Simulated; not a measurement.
# Bi2V2O8, LDA: a self-consistent calculation at fixed positions

Program: an electronic-structure code (development build), plane waves with its own PAW datasets. The cell is disordered. It was generated, and needn't be a real material.

## Input

Lengths are in Å, energies in eV and positions fractional. Keys for the starting density, mixing and convergence are left out.

```yaml
crystal:
  lattice:
    - [4.971244, 0.501698, 0.349294]
    - [0.462254, 5.738749, -0.501162]
    - [-1.020625, -0.080765, 5.85653]
  atoms:
    - { symbol: Bi, position: [0.34164, 0.019221, 0.788874] }
    - { symbol: Bi, position: [0.139264, 0.55081, 0.751279] }
    - { symbol: V, position: [0.415991, 0.211094, 0.343192], spin: 2.0 }
    - { symbol: V, position: [0.639393, 0.683343, 0.410995], spin: 2.0 }
    - { symbol: O, position: [0.788783, 0.115106, 0.943006] }
    - { symbol: O, position: [0.789269, 0.04338, 0.624396] }
    - { symbol: O, position: [0.087132, 0.919354, 0.091538] }
    - { symbol: O, position: [0.730368, 0.832319, 0.05003] }
    - { symbol: O, position: [0.057923, 0.618323, 0.181125] }
    - { symbol: O, position: [0.704554, 0.449474, 0.916653] }
    - { symbol: O, position: [0.051418, 0.30655, 0.03968] }
    - { symbol: O, position: [0.903443, 0.280928, 0.478279] }
kpoints:
  mp_grid: { grid: [4, 3, 3], shift: [0.0, 0.0, 0.5] }
magnetization:
  spin_polarized: true
scf:
  occupations: { method: fermi_dirac, width: 0.0446 }
hamiltonian:
  pseudopotentials: { kind: paw }
  xc: lda
basis:
  ecutwfc: 420
```

## Result

- Free energy: -34303.5967 eV per cell, -2858.6331 eV per atom (its zero depends on the PAW datasets)
- Energy extrapolated to zero smearing: -34303.5620 eV per cell
- Valence electrons: 104
- k-points at the start of the run: 19
- Spin: collinear
- Total spin moment of the cell: about 4.5 μB

Electrons near each atom are the smooth valence density's integral over a sphere (radii in Å: Bi 1.40, V 1.40, O 0.95). The spheres may overlap, only waves up to 11 Å⁻¹ are summed, and the values aren't ionic charges. The spin moments are the program's own, from other spheres that don't overlap.

| Atom | Electrons | Spin moment, μB |
|---|---|---|
| Bi 1 | 12.73 | 0.00 |
| Bi 2 | 12.65 | 0.01 |
| V 3 | 11.53 | 2.27 |
| V 4 | 11.53 | 2.25 |
| O 5 | 5.31 | -0.10 |
| O 6 | 5.35 | -0.27 |
| O 7 | 5.33 | -0.13 |
| O 8 | 5.32 | -0.17 |
| O 9 | 5.29 | -0.16 |
| O 10 | 5.29 | 0.04 |
| O 11 | 5.38 | -0.03 |
| O 12 | 5.36 | -0.24 |

Long-wave Fourier components of the smooth valence density, as its integral over the cell times exp(-iG·r), in electrons:

| h k l | d, Å | Re | Im |
|---|---|---|---|
| 0 0 1 | 5.886 | 5.37 | 5.57 |
| 0 1 0 | 5.665 | 3.33 | -4.50 |
| 1 0 0 | 4.915 | 4.52 | 2.04 |
| 0 1 -1 | 4.295 | 2.56 | -1.42 |
| 1 1 0 | 4.054 | -14.9 | 0.49 |
| 1 0 -1 | 3.942 | 6.34 | -6.83 |
| 0 1 1 | 3.898 | 5.58 | 5.19 |
| 1 0 1 | 3.624 | 18.3 | 0.58 |
| 1 1 -1 | 3.581 | 3.69 | -1.96 |
| 1 -1 0 | 3.445 | -4.50 | -0.50 |
| 1 1 1 | 3.140 | 4.06 | 5.83 |
| 1 -1 -1 | 2.974 | 1.63 | 12.3 |
| 1 -1 1 | 2.972 | -10.3 | -17.6 |
| 0 0 2 | 2.943 | 1.54 | 10.2 |

This state isn't known to be the ground state.
